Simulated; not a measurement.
# CO2, r2SCAN: a self-consistent calculation at fixed positions

Program: an electronic-structure code (development build), plane waves with its own PAW datasets. The system is an isolated atom, molecule or cluster in a periodic box.

## Input

Lengths are in Å, energies in eV and positions fractional. Keys for the starting density, mixing and convergence are left out.

```yaml
crystal:
  lattice:
    - [10.59525, 0.0, 0.0]
    - [0.0, 10.38859, 0.0]
    - [0.0, 0.0, 11.217081]
  atoms:
    - { symbol: C, position: [0.454432507, 0.4851768, 0.476557888] }
    - { symbol: O, position: [0.479741997, 0.536527474, 0.570759431] }
    - { symbol: O, position: [0.545567493, 0.463472526, 0.429240569] }
kpoints:
  mp_grid: { grid: [1, 1, 1], shift: [0.0, 0.0, 0.0] }
magnetization:
  spin_polarized: false
scf:
  occupations: { method: fermi_dirac }
  lower_state_search: "off"
hamiltonian:
  pseudopotentials: { kind: paw }
  xc: r2scan
basis:
  ecutwfc: 500
```

## Result

- Free energy: -1382.1742 eV per cell, -460.7247 eV per atom (its zero depends on the PAW datasets)
- Energy extrapolated to zero smearing: -1382.1641 eV per cell
- Valence electrons: 16
- k-points at the start of the run: 1
- Spin: not polarised

Electrons near each atom are the smooth valence density's integral over a sphere (radii in Å: C 1.06, O 0.95). The spheres may overlap, only waves up to 11 Å⁻¹ are summed, and the values aren't ionic charges.

| Atom | Electrons |
|---|---|
| C 1 | 5.97 |
| O 2 | 5.93 |
| O 3 | 6.09 |

Long-wave Fourier components of the smooth valence density, as its integral over the cell times exp(-iG·r), in electrons:

| h k l | d, Å | Re | Im |
|---|---|---|---|
| 0 0 1 | 11.217 | -14.3 | -0.45 |
| 1 0 0 | 10.595 | -15.1 | -0.04 |
| 0 1 0 | 10.389 | -15.1 | -0.29 |
| 1 0 1 | 7.702 | 14.4 | 0.44 |
| 1 0 -1 | 7.702 | 12.5 | -0.25 |
| 0 1 1 | 7.622 | 12.3 | 0.70 |
| 0 1 -1 | 7.622 | 14.7 | -0.16 |
| 1 1 0 | 7.418 | 14.7 | 0.27 |
| 1 -1 0 | 7.418 | 13.7 | -0.19 |
| 1 1 1 | 6.187 | -12.9 | -0.71 |
| 1 1 -1 | 6.187 | -13.4 | 0.09 |
| 1 -1 1 | 6.187 | -14.3 | -0.13 |
| 1 -1 -1 | 6.187 | -10.2 | 0.38 |
| 0 0 2 | 5.609 | 9.82 | 0.79 |

This state isn't known to be the ground state.
